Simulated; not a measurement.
# Eu6Ga5SiMg6, r2SCAN: a self-consistent calculation at fixed positions

Program: an electronic-structure code (development build), plane waves with its own PAW datasets. The cell is a crystal's, with a point defect. It was generated, and needn't be a real material.

## Input

Lengths are in Å, energies in eV and positions fractional. Keys for the starting density, mixing and convergence are left out.

```yaml
crystal:
  lattice:
    - [3.798292, 6.508793, -0.132074]
    - [-4.042495, 6.557038, 4.486855]
    - [3.792859, -6.598401, 4.340512]
  atoms:
    - { symbol: Eu, position: [0.557444, 0.47362, 0.047818], spin: 7.0 }
    - { symbol: Eu, position: [0.601352, 0.982315, 0.566764], spin: -7.0 }
    - { symbol: Eu, position: [0.455564, 0.232261, 0.253587], spin: 7.0 }
    - { symbol: Eu, position: [0.427862, 0.761563, 0.763783], spin: -7.0 }
    - { symbol: Eu, position: [0.992322, 0.043233, 0.449593], spin: 7.0 }
    - { symbol: Eu, position: [0.99553, 0.533592, 0.927929], spin: -7.0 }
    - { symbol: Ga, position: [0.366227, 0.689683, 0.345908] }
    - { symbol: Ga, position: [0.294723, 0.1991, 0.846169] }
    - { symbol: Ga, position: [0.633743, 0.82977, 0.167665] }
    - { symbol: Ga, position: [0.672555, 0.309926, 0.648839] }
    - { symbol: Si, position: [0.020163, 0.27233, 0.266646] }
    - { symbol: Ga, position: [0.004944, 0.742866, 0.752542] }
    - { symbol: Mg, position: [0.272095, 0.857514, 0.11938] }
    - { symbol: Mg, position: [0.255291, 0.362346, 0.613835] }
    - { symbol: Mg, position: [0.779976, 0.980097, 0.000557] }
    - { symbol: Mg, position: [0.754353, 0.477558, 0.512149] }
    - { symbol: Mg, position: [0.991815, 0.585024, 0.361654] }
    - { symbol: Mg, position: [0.041449, 0.103669, 0.90174] }
kpoints:
  mp_grid: { grid: [3, 3, 3], shift: [0.5, 0.5, 0.0] }
magnetization:
  spin_polarized: true
scf:
  occupations: { method: fermi_dirac }
hamiltonian:
  pseudopotentials: { kind: paw }
  xc: r2scan
basis:
  ecutwfc: 500
```

## Result

- Free energy: -83835.6836 eV per cell, -4657.5380 eV per atom (its zero depends on the PAW datasets)
- Energy extrapolated to zero smearing: -83835.3906 eV per cell
- Valence electrons: 231
- k-points at the start of the run: 14
- Spin: collinear

Electrons near each atom are the smooth valence density's integral over a sphere (radii in Å: Eu 1.40, Ga 1.40, Si 1.40, Mg 1.40). The spheres may overlap, only waves up to 11 Å⁻¹ are summed, and the values aren't ionic charges. The spin moments are the program's own, from other spheres that don't overlap.

| Atom | Electrons | Spin moment, μB |
|---|---|---|
| Eu 1 | 14.83 | 6.76 |
| Eu 2 | 14.83 | -6.74 |
| Eu 3 | 14.84 | 6.76 |
| Eu 4 | 14.80 | -6.79 |
| Eu 5 | 14.81 | 6.79 |
| Eu 6 | 14.82 | -6.75 |
| Ga 7 | 11.99 | 0.01 |
| Ga 8 | 12.08 | 0.00 |
| Ga 9 | 12.11 | -0.02 |
| Ga 10 | 12.13 | -0.02 |
| Si 11 | 3.25 | -0.03 |
| Ga 12 | 12.05 | 0.00 |
| Mg 13 | 9.04 | 0.00 |
| Mg 14 | 8.95 | 0.00 |
| Mg 15 | 8.89 | 0.00 |
| Mg 16 | 8.97 | 0.01 |
| Mg 17 | 8.94 | 0.00 |
| Mg 18 | 8.94 | 0.00 |

Long-wave Fourier components of the smooth valence density, as its integral over the cell times exp(-iG·r), in electrons:

| h k l | d, Å | Re | Im |
|---|---|---|---|
| 0 1 0 | 7.513 | 1.56 | 5.43 |
| 0 0 1 | 7.224 | 0.87 | 10.3 |
| 0 1 -1 | 6.694 | -10.5 | 10.5 |
| 1 0 0 | 6.587 | -15.2 | 0.93 |
| 1 1 -1 | 6.542 | -6.98 | 2.16 |
| 1 0 -1 | 5.830 | -2.45 | -24.8 |
| 1 1 0 | 5.629 | -1.35 | 3.41 |
| 1 -1 0 | 4.473 | -1.80 | -1.95 |
| 0 1 1 | 4.409 | 3.52 | 7.02 |
| 1 2 -1 | 4.354 | -4.54 | 9.02 |
| 1 1 -2 | 4.323 | 4.03 | -2.37 |
| 1 0 1 | 4.264 | 2.64 | 6.80 |
| 0 2 -1 | 4.052 | 2.17 | 9.65 |
| 0 1 -2 | 3.915 | 2.83 | -9.61 |

This state isn't known to be the ground state.
